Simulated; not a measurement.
# CsTeAg5Se2, PBE: a self-consistent calculation at fixed positions

Program: an electronic-structure code (development build), plane waves with its own PAW datasets. The cell is a known structure type with other elements put in, at an estimated volume. It was generated, and needn't be a real material.

## Input

Lengths are in Å, energies in eV and positions fractional. Keys for the starting density, mixing and convergence are left out.

```yaml
crystal:
  lattice:
    - [4.429845, 0.0, 0.0]
    - [0.0, 4.429845, 0.0]
    - [0.0, 0.0, 11.545309]
  atoms:
    - { symbol: Cs, position: [0.5, 0.5, 0.5] }
    - { symbol: Te, position: [0.5, 0.5, 0.0] }
    - { symbol: Ag, position: [0.0, 0.0, 0.0] }
    - { symbol: Ag, position: [0.0, 0.5, 0.19644] }
    - { symbol: Ag, position: [0.5, 0.0, 0.19644] }
    - { symbol: Ag, position: [0.0, 0.5, 0.80356] }
    - { symbol: Ag, position: [0.5, 0.0, 0.80356] }
    - { symbol: Se, position: [0.0, 0.0, 0.31865] }
    - { symbol: Se, position: [0.0, 0.0, 0.68135] }
kpoints:
  mp_grid: { grid: [4, 4, 2], shift: [0.0, 0.0, 0.0] }
magnetization:
  spin_polarized: false
scf:
  occupations: { method: fermi_dirac }
  lower_state_search: "off"
hamiltonian:
  pseudopotentials: { kind: paw }
  xc: pbe
basis:
  ecutwfc: 420
```

## Result

- Free energy: -61544.3587 eV per cell, -6838.2621 eV per atom (its zero depends on the PAW datasets)
- Energy extrapolated to zero smearing: -61544.3420 eV per cell
- Valence electrons: 152
- k-points at the start of the run: 12
- Spin: not polarised

Electrons near each atom are the smooth valence density's integral over a sphere (radii in Å: Cs 1.40, Te 1.40, Ag 1.40, Se 1.40). The spheres may overlap, only waves up to 11 Å⁻¹ are summed, and the values aren't ionic charges.

| Atom | Electrons |
|---|---|
| Cs 1 | 6.69 |
| Te 2 | 14.03 |
| Ag 3 | 17.88 |
| Ag 4 | 18.00 |
| Ag 5 | 18.00 |
| Ag 6 | 18.00 |
| Ag 7 | 18.00 |
| Se 8 | 15.06 |
| Se 9 | 15.06 |

Long-wave Fourier components of the smooth valence density, as its integral over the cell times exp(-iG·r), in electrons:

| h k l | d, Å | Re | Im |
|---|---|---|---|
| 0 0 1 | 11.545 | 36.8 | 0.00 |
| 0 0 2 | 5.773 | -34.4 | 0.00 |
| 0 1 0 | 4.430 | 24.6 | 0.00 |
| 1 0 0 | 4.430 | 24.6 | 0.00 |
| 0 1 1 | 4.136 | -2.63 | 0.00 |
| 0 1 -1 | 4.136 | -2.63 | 0.00 |
| 1 0 1 | 4.136 | -2.63 | 0.00 |
| 1 0 -1 | 4.136 | -2.63 | 0.00 |
| 0 0 3 | 3.848 | -3.97 | 0.00 |
| 0 1 2 | 3.514 | -16.1 | 0.00 |
| 0 1 -2 | 3.514 | -16.1 | 0.00 |
| 1 0 2 | 3.514 | -16.1 | 0.00 |
| 1 0 -2 | 3.514 | -16.1 | 0.00 |
| 1 1 0 | 3.132 | -3.69 | 0.00 |

This state isn't known to be the ground state.
